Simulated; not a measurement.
# Rh3Ce, PBE0: a self-consistent calculation at fixed positions

Program: an electronic-structure code (development build), plane waves with its own PAW datasets. The cell is a known structure type with other elements put in, at an estimated volume. It was generated, and needn't be a real material.

## Input

Lengths are in Å, energies in eV and positions fractional. Keys for the starting density, mixing and convergence are left out.

```yaml
crystal:
  lattice:
    - [4.09266, 0.0, 0.0]
    - [0.0, 4.09266, 0.0]
    - [0.0, 0.0, 4.09266]
  atoms:
    - { symbol: Rh, position: [0.0, 0.5, 0.5] }
    - { symbol: Rh, position: [0.5, 0.0, 0.5] }
    - { symbol: Rh, position: [0.5, 0.5, 0.0] }
    - { symbol: Ce, position: [0.0, 0.0, 0.0] }
kpoints:
  mp_grid: { grid: [3, 3, 3], shift: [0, 0, 0] }
magnetization:
  spin_polarized: false
scf:
  occupations: { method: fermi_dirac }
hamiltonian:
  pseudopotentials: { kind: paw }
  xc: pbe0
basis:
  ecutwfc: 420
```

## Result

The hybrid ran on the mesh above. Its free energy and density were then corrected to a 5×5×5 mesh, by adding the change that a PBE run showed between the two meshes.

- Free energy: -25792.6384 eV per cell, -6448.1596 eV per atom (its zero depends on the PAW datasets)
- Valence electrons: 63
- k-points at the start of the run: 4
- Spin: not polarised

Electrons near each atom are the smooth valence density's integral over a sphere (radii in Å: Rh 1.40, Ce 1.40). The spheres may overlap, only waves up to 11 Å⁻¹ are summed, and the values aren't ionic charges.

| Atom | Electrons |
|---|---|
| Rh 1 | 16.30 |
| Rh 2 | 16.30 |
| Rh 3 | 16.30 |
| Ce 4 | 9.46 |

Long-wave Fourier components of the smooth valence density, as its integral over the cell times exp(-iG·r), in electrons:

| h k l | d, Å | Re | Im |
|---|---|---|---|
| 0 0 1 | 4.093 | -6.31 | 0.00 |
| 0 1 0 | 4.093 | -6.31 | 0.00 |
| 1 0 0 | 4.093 | -6.31 | 0.00 |
| 0 1 1 | 2.894 | -6.26 | 0.00 |
| 0 1 -1 | 2.894 | -6.26 | 0.00 |
| 1 0 1 | 2.894 | -6.26 | 0.00 |
| 1 0 -1 | 2.894 | -6.26 | 0.00 |
| 1 1 0 | 2.894 | -6.26 | 0.00 |
| 1 -1 0 | 2.894 | -6.26 | 0.00 |
| 1 1 1 | 2.363 | 27.7 | 0.00 |
| 1 1 -1 | 2.363 | 27.7 | 0.00 |
| 1 -1 1 | 2.363 | 27.7 | 0.00 |
| 1 -1 -1 | 2.363 | 27.7 | 0.00 |
| 0 0 2 | 2.046 | 22.2 | 0.00 |

This state isn't known to be the ground state.
